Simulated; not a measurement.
# YTaBa2O6, r2SCAN with spin-orbit coupling: a self-consistent calculation at fixed positions

Program: an electronic-structure code (development build), plane waves with its own PAW datasets. The cell matches entry 7117503 of the Crystallography Open Database, at 1.044 times its volume per atom.

## Input

Lengths are in Å, energies in eV and positions fractional. Keys for the starting density, mixing and convergence are left out.

```yaml
crystal:
  lattice:
    - [0.0, 4.275065, 4.275065]
    - [4.275065, 0.0, 4.275065]
    - [4.275065, 4.275065, 0.0]
  atoms:
    - { symbol: "Y", position: [0.0, 0.0, 0.0] }
    - { symbol: Ta, position: [0.5, 0.5, 0.5] }
    - { symbol: Ba, position: [0.25, 0.25, 0.25] }
    - { symbol: Ba, position: [0.75, 0.75, 0.75] }
    - { symbol: O, position: [0.74, 0.26, 0.26] }
    - { symbol: O, position: [0.26, 0.74, 0.26] }
    - { symbol: O, position: [0.26, 0.74, 0.74] }
    - { symbol: O, position: [0.74, 0.26, 0.74] }
    - { symbol: O, position: [0.26, 0.26, 0.74] }
    - { symbol: O, position: [0.74, 0.74, 0.26] }
kpoints:
  mp_grid: { grid: [4, 4, 4], shift: [0.0, 0.0, 0.0] }
magnetization:
  noncollinear: true
  spin_orbit: true
scf:
  occupations: { method: gaussian, width: 0.0271 }
hamiltonian:
  pseudopotentials: { kind: paw_fr }
  xc: r2scan
basis:
  ecutwfc: 500
```

## Result

- Free energy: -29107.7594 eV per cell, -2910.7759 eV per atom (its zero depends on the PAW datasets)
- Energy extrapolated to zero smearing: -29107.7594 eV per cell
- Valence electrons: 80
- k-points at the start of the run: 8
- Spin: spinor wavefunctions, with every site's spin moment under 0.01 μB

Electrons near each atom are the smooth valence density's integral over a sphere (radii in Å: Y 1.40, Ta 1.40, Ba 1.40, O 0.95). The spheres may overlap, only waves up to 11 Å⁻¹ are summed, and the values aren't ionic charges.

| Atom | Electrons |
|---|---|
| Y 1 | 9.16 |
| Ta 2 | 11.44 |
| Ba 3 | 7.32 |
| Ba 4 | 7.32 |
| O 5 | 5.73 |
| O 6 | 5.73 |
| O 7 | 5.73 |
| O 8 | 5.73 |
| O 9 | 5.73 |
| O 10 | 5.73 |

Long-wave Fourier components of the smooth valence density, as its integral over the cell times exp(-iG·r), in electrons:

| h k l | d, Å | Re | Im |
|---|---|---|---|
| 0 0 1 | 4.936 | -3.68 | 0.00 |
| 0 1 0 | 4.936 | -3.68 | 0.00 |
| 1 0 0 | 4.936 | -3.68 | 0.00 |
| 1 1 1 | 4.936 | -3.68 | 0.00 |
| 0 1 1 | 4.275 | 15.6 | 0.00 |
| 1 0 1 | 4.275 | 15.6 | 0.00 |
| 1 1 0 | 4.275 | 15.6 | 0.00 |
| 0 1 -1 | 3.023 | 9.61 | 0.00 |
| 1 0 -1 | 3.023 | 9.61 | 0.00 |
| 1 1 2 | 3.023 | 9.61 | 0.00 |
| 1 2 1 | 3.023 | 9.61 | 0.00 |
| 1 -1 0 | 3.023 | 9.61 | 0.00 |
| 2 1 1 | 3.023 | 9.61 | 0.00 |
| 0 1 2 | 2.578 | -0.38 | 0.00 |

This state isn't known to be the ground state.
